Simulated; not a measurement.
# O8H4P2Cs2, r2SCAN: a self-consistent calculation at fixed positions

Program: an electronic-structure code (development build), plane waves with its own PAW datasets. The cell is strained, with displaced atoms. It was generated, and needn't be a real material.

## Input

Lengths are in Å, energies in eV and positions fractional. Keys for the starting density, mixing and convergence are left out.

```yaml
crystal:
  lattice:
    - [8.040073, 0.001044, -0.013049]
    - [0.000843, 6.30994, -0.01075]
    - [-1.517903, -0.008025, 4.729238]
  atoms:
    - { symbol: O, position: [0.319599, 0.745096, 0.843379] }
    - { symbol: O, position: [0.677939, 0.245111, 0.154699] }
    - { symbol: H, position: [0.343075, 0.753951, 0.192933] }
    - { symbol: H, position: [0.650212, 0.249109, 0.82185] }
    - { symbol: P, position: [0.237944, 0.756914, 0.531656] }
    - { symbol: P, position: [0.760189, 0.253657, 0.472416] }
    - { symbol: O, position: [0.389683, 0.757114, 0.383399] }
    - { symbol: O, position: [0.604848, 0.252624, 0.60609] }
    - { symbol: H, position: [0.003469, 0.500387, 0.501795] }
    - { symbol: H, position: [0.985897, 0.999705, 0.489205] }
    - { symbol: O, position: [0.13056, 0.553585, 0.41859] }
    - { symbol: O, position: [0.870013, 0.053472, 0.578354] }
    - { symbol: O, position: [0.87134, 0.444148, 0.575621] }
    - { symbol: O, position: [0.124635, 0.94756, 0.416096] }
    - { symbol: Cs, position: [0.26636, 0.244988, 0.035507] }
    - { symbol: Cs, position: [0.733524, 0.742636, 0.967005] }
kpoints:
  mp_grid: { grid: [3, 3, 4], shift: [0.0, 0.5, 0.5] }
magnetization:
  spin_polarized: false
scf:
  occupations: { method: fermi_dirac, width: 0.0125 }
  lower_state_search: "off"
hamiltonian:
  pseudopotentials: { kind: paw }
  xc: r2scan
basis:
  ecutwfc: 500
```

## Result

- Free energy: -17512.5552 eV per cell, -1094.5347 eV per atom (its zero depends on the PAW datasets)
- Energy extrapolated to zero smearing: -17512.5552 eV per cell
- Valence electrons: 80
- k-points at the start of the run: 18
- Spin: not polarised

Electrons near each atom are the smooth valence density's integral over a sphere (radii in Å: O 0.95, H 0.66, P 1.39, Cs 1.40). The spheres may overlap, only waves up to 11 Å⁻¹ are summed, and the values aren't ionic charges.

| Atom | Electrons |
|---|---|
| O 1 | 5.95 |
| O 2 | 5.93 |
| H 3 | 1.24 |
| H 4 | 0.93 |
| P 5 | 9.80 |
| P 6 | 9.94 |
| O 7 | 6.09 |
| O 8 | 6.01 |
| H 9 | 0.69 |
| H 10 | 0.72 |
| O 11 | 5.95 |
| O 12 | 5.98 |
| O 13 | 6.01 |
| O 14 | 5.97 |
| Cs 15 | 6.68 |
| Cs 16 | 6.68 |

Long-wave Fourier components of the smooth valence density, as its integral over the cell times exp(-iG·r), in electrons:

| h k l | d, Å | Re | Im |
|---|---|---|---|
| 1 0 0 | 7.651 | 1.78 | -0.10 |
| 0 1 0 | 6.310 | 0.20 | -0.11 |
| 1 -1 0 | 4.870 | -17.9 | -0.50 |
| 1 1 0 | 4.866 | 18.0 | -0.09 |
| 0 0 1 | 4.727 | -17.1 | -0.69 |
| 1 0 -1 | 4.722 | -6.53 | -0.09 |
| 2 0 0 | 3.826 | -17.6 | -0.03 |
| 0 1 -1 | 3.789 | 0.20 | 0.84 |
| 1 1 -1 | 3.786 | -16.7 | -0.24 |
| 0 1 1 | 3.777 | -0.51 | -0.29 |
| 1 -1 -1 | 3.775 | 16.9 | -0.32 |
| 1 0 1 | 3.562 | -16.2 | -0.27 |
| 2 0 -1 | 3.555 | -0.97 | -0.15 |
| 2 -1 0 | 3.272 | 9.76 | 0.59 |

This state isn't known to be the ground state.
